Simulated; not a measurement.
# SnPdSc, a composed functional: a self-consistent calculation at fixed positions

Program: an electronic-structure code (development build), plane waves with its own PAW datasets. The cell is a known structure type with other elements put in, then strained and with its atoms displaced. It was generated, and needn't be a real material.

## Input

Lengths are in Å, energies in eV and positions fractional. Keys for the starting density, mixing and convergence are left out.

```yaml
crystal:
  lattice:
    - [0.00402, 3.186946, 3.189724]
    - [3.200688, -0.004023, 3.197767]
    - [3.204118, 3.198419, -0.007454]
  atoms:
    - { symbol: Sn, position: [0.966451, 0.033584, 0.011468] }
    - { symbol: Pd, position: [0.779099, 0.748226, 0.73763] }
    - { symbol: Sc, position: [0.484737, 0.46941, 0.539519] }
kpoints:
  mp_grid: { grid: [3, 3, 3], shift: [0, 0, 0] }
magnetization:
  spin_polarized: false
scf:
  occupations: { method: fermi_dirac, width: 0.0103 }
hamiltonian:
  pseudopotentials: { kind: paw }
  xc: { preset: r2scan0, exx: 0.12 }
basis:
  ecutwfc: 500
```

## Result

The hybrid ran on the mesh above. Its free energy and density were then corrected to a 5×5×5 mesh, by adding the change that an r2SCAN run showed between the two meshes.

- Free energy: -15166.4814 eV per cell, -5055.4938 eV per atom (its zero depends on the PAW datasets)
- Valence electrons: 43
- k-points at the start of the run: 14
- Spin: not polarised

Electrons near each atom are the smooth valence density's integral over a sphere (radii in Å: Sn 1.40, Pd 1.40, Sc 1.40). The spheres may overlap, only waves up to 11 Å⁻¹ are summed, and the values aren't ionic charges.

| Atom | Electrons |
|---|---|
| Sn 1 | 12.38 |
| Pd 2 | 17.57 |
| Sc 3 | 9.44 |

Long-wave Fourier components of the smooth valence density, as its integral over the cell times exp(-iG·r), in electrons:

| h k l | d, Å | Re | Im |
|---|---|---|---|
| 0 0 1 | 3.701 | 1.42 | 14.5 |
| 0 1 0 | 3.696 | 2.08 | 10.0 |
| 1 1 1 | 3.689 | 1.00 | -14.4 |
| 1 0 0 | 3.683 | 4.60 | 14.5 |
| 0 1 1 | 3.200 | 2.59 | -3.86 |
| 1 1 0 | 3.197 | 2.79 | 3.96 |
| 1 0 1 | 3.195 | 2.79 | 1.48 |
| 0 1 -1 | 2.265 | 19.0 | 0.60 |
| 1 1 2 | 2.264 | 19.4 | -2.00 |
| 1 2 1 | 2.262 | 19.1 | -1.33 |
| 1 0 -1 | 2.262 | 18.7 | 1.05 |
| 1 -1 0 | 2.258 | 18.7 | 0.35 |
| 2 1 1 | 2.255 | 19.0 | -0.90 |
| 0 1 2 | 1.931 | 2.12 | -7.33 |

This state isn't known to be the ground state.
